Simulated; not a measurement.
# Ag4P6, r2SCAN: a self-consistent calculation at fixed positions

Program: an electronic-structure code (development build), plane waves with its own PAW datasets. The cell is a known structure type with other elements put in, at an estimated volume. It was generated, and needn't be a real material.

## Input

Lengths are in Å, energies in eV and positions fractional. Keys for the starting density, mixing and convergence are left out.

```yaml
crystal:
  lattice:
    - [-4.267687, 0.0, 4.039153]
    - [4.267687, 0.0, 4.039153]
    - [0.0, 6.419077, 4.039153]
  atoms:
    - { symbol: Ag, position: [0.75, 0.25, 0.5] }
    - { symbol: Ag, position: [0.25, 0.75, 0.5] }
    - { symbol: P, position: [0.1246, 0.1246, 0.1424] }
    - { symbol: P, position: [0.267, 0.267, 0.8576] }
    - { symbol: P, position: [0.8754, 0.8754, 0.8576] }
    - { symbol: P, position: [0.733, 0.733, 0.1424] }
    - { symbol: P, position: [0.8565, 0.8565, 0.287] }
    - { symbol: P, position: [0.1435, 0.1435, 0.713] }
    - { symbol: Ag, position: [0.71227, 0.28773, 0.0] }
    - { symbol: Ag, position: [0.28773, 0.71227, 0.0] }
kpoints:
  mp_grid: { grid: [4, 4, 3], shift: [0.0, 0.0, 0.5] }
magnetization:
  spin_polarized: false
scf:
  occupations: { method: fermi_dirac }
  lower_state_search: "off"
hamiltonian:
  pseudopotentials: { kind: paw }
  xc: r2scan
basis:
  ecutwfc: 500
```

## Result

- Free energy: -34957.9188 eV per cell, -3495.7919 eV per atom (its zero depends on the PAW datasets)
- Energy extrapolated to zero smearing: -34957.8628 eV per cell
- Valence electrons: 106
- k-points at the start of the run: 17
- Spin: not polarised

Electrons near each atom are the smooth valence density's integral over a sphere (radii in Å: Ag 1.40, P 1.39). The spheres may overlap, only waves up to 11 Å⁻¹ are summed, and the values aren't ionic charges.

| Atom | Electrons |
|---|---|
| Ag 1 | 17.76 |
| Ag 2 | 17.76 |
| P 3 | 5.62 |
| P 4 | 5.63 |
| P 5 | 5.62 |
| P 6 | 5.63 |
| P 7 | 5.60 |
| P 8 | 5.60 |
| Ag 9 | 17.81 |
| Ag 10 | 17.81 |

Long-wave Fourier components of the smooth valence density, as its integral over the cell times exp(-iG·r), in electrons:

| h k l | d, Å | Re | Im |
|---|---|---|---|
| 0 0 1 | 6.419 | 8.06 | 0.00 |
| 0 1 0 | 5.336 | 1.09 | 0.00 |
| 0 1 1 | 5.336 | 1.09 | 0.00 |
| 1 0 0 | 5.336 | 1.09 | 0.00 |
| 1 0 1 | 5.336 | 1.09 | 0.00 |
| 1 -1 0 | 4.268 | -39.6 | 0.00 |
| 1 1 1 | 4.039 | -3.15 | 0.00 |
| 1 -1 1 | 3.554 | 8.01 | 0.00 |
| 1 -1 -1 | 3.554 | 8.01 | 0.00 |
| 0 1 2 | 3.457 | -9.86 | 0.00 |
| 0 1 -1 | 3.457 | -9.86 | 0.00 |
| 1 0 2 | 3.457 | -9.86 | 0.00 |
| 1 0 -1 | 3.457 | -9.86 | 0.00 |
| 1 1 0 | 3.419 | 49.3 | 0.00 |

This state isn't known to be the ground state.
